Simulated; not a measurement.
# TmO3V, HSE06: a self-consistent calculation at fixed positions

Program: an electronic-structure code (development build), plane waves with its own PAW datasets. The cell is a known structure type with other elements put in, at an estimated volume. It was generated, and needn't be a real material.

## Input

Lengths are in Å, energies in eV and positions fractional. Keys for the starting density, mixing and convergence are left out.

```yaml
crystal:
  lattice:
    - [3.752579, 0.0, 0.0]
    - [0.0, 3.752579, 0.0]
    - [0.0, 0.0, 3.752579]
  atoms:
    - { symbol: Tm, position: [0.0, 0.0, 0.0], spin: 2.0 }
    - { symbol: O, position: [0.5, 0.5, 0.0] }
    - { symbol: O, position: [0.0, 0.5, 0.5] }
    - { symbol: O, position: [0.5, 0.0, 0.5] }
    - { symbol: V, position: [0.5, 0.5, 0.5], spin: -2.0 }
kpoints:
  mp_grid: { grid: [5, 5, 5], shift: [0, 0, 0] }
magnetization:
  spin_polarized: true
scf:
  occupations: { method: fermi_dirac }
hamiltonian:
  pseudopotentials: { kind: paw }
  xc: hse06
basis:
  ecutwfc: 420
```

## Result

- Free energy: -17529.8411 eV per cell, -3505.9682 eV per atom (its zero depends on the PAW datasets)
- Energy extrapolated to zero smearing: -17529.8055 eV per cell
- Valence electrons: 54
- k-points at the start of the run: 10
- Spin: collinear
- Total spin moment of the cell: about 0.0 μB

Electrons near each atom are the smooth valence density's integral over a sphere (radii in Å: Tm 1.40, O 0.95, V 1.40). The spheres may overlap, only waves up to 11 Å⁻¹ are summed, and the values aren't ionic charges. The spin moments are the program's own, from other spheres that don't overlap.

| Atom | Electrons | Spin moment, μB |
|---|---|---|
| Tm 1 | 20.69 | 1.51 |
| O 2 | 5.85 | 0.01 |
| O 3 | 5.85 | 0.01 |
| O 4 | 5.85 | -0.02 |
| V 5 | 14.07 | -1.12 |

Long-wave Fourier components of the smooth valence density, as the integral over the cell of the density times exp(-iG·r), in electrons:

| h k l | d, Å | Re | Im |
|---|---|---|---|
| 0 0 1 | 3.753 | 3.01 | 0.00 |
| 0 1 0 | 3.753 | 3.05 | 0.00 |
| 1 0 0 | 3.753 | 3.02 | 0.00 |
| 0 1 1 | 2.654 | 17.9 | 0.00 |
| 0 1 -1 | 2.654 | 17.9 | 0.00 |
| 1 0 1 | 2.654 | 18.0 | 0.00 |
| 1 0 -1 | 2.654 | 17.9 | 0.00 |
| 1 1 0 | 2.654 | 17.9 | 0.00 |
| 1 -1 0 | 2.654 | 17.9 | 0.00 |
| 1 1 1 | 2.167 | 16.5 | 0.00 |
| 1 1 -1 | 2.167 | 16.6 | 0.00 |
| 1 -1 1 | 2.167 | 16.5 | 0.00 |
| 1 -1 -1 | 2.167 | 16.6 | 0.00 |
| 0 0 2 | 1.876 | 24.5 | 0.00 |

This state isn't known to be the ground state. A hybrid can settle in a wrong state on a partly filled d or f shell, so these values are doubtful.
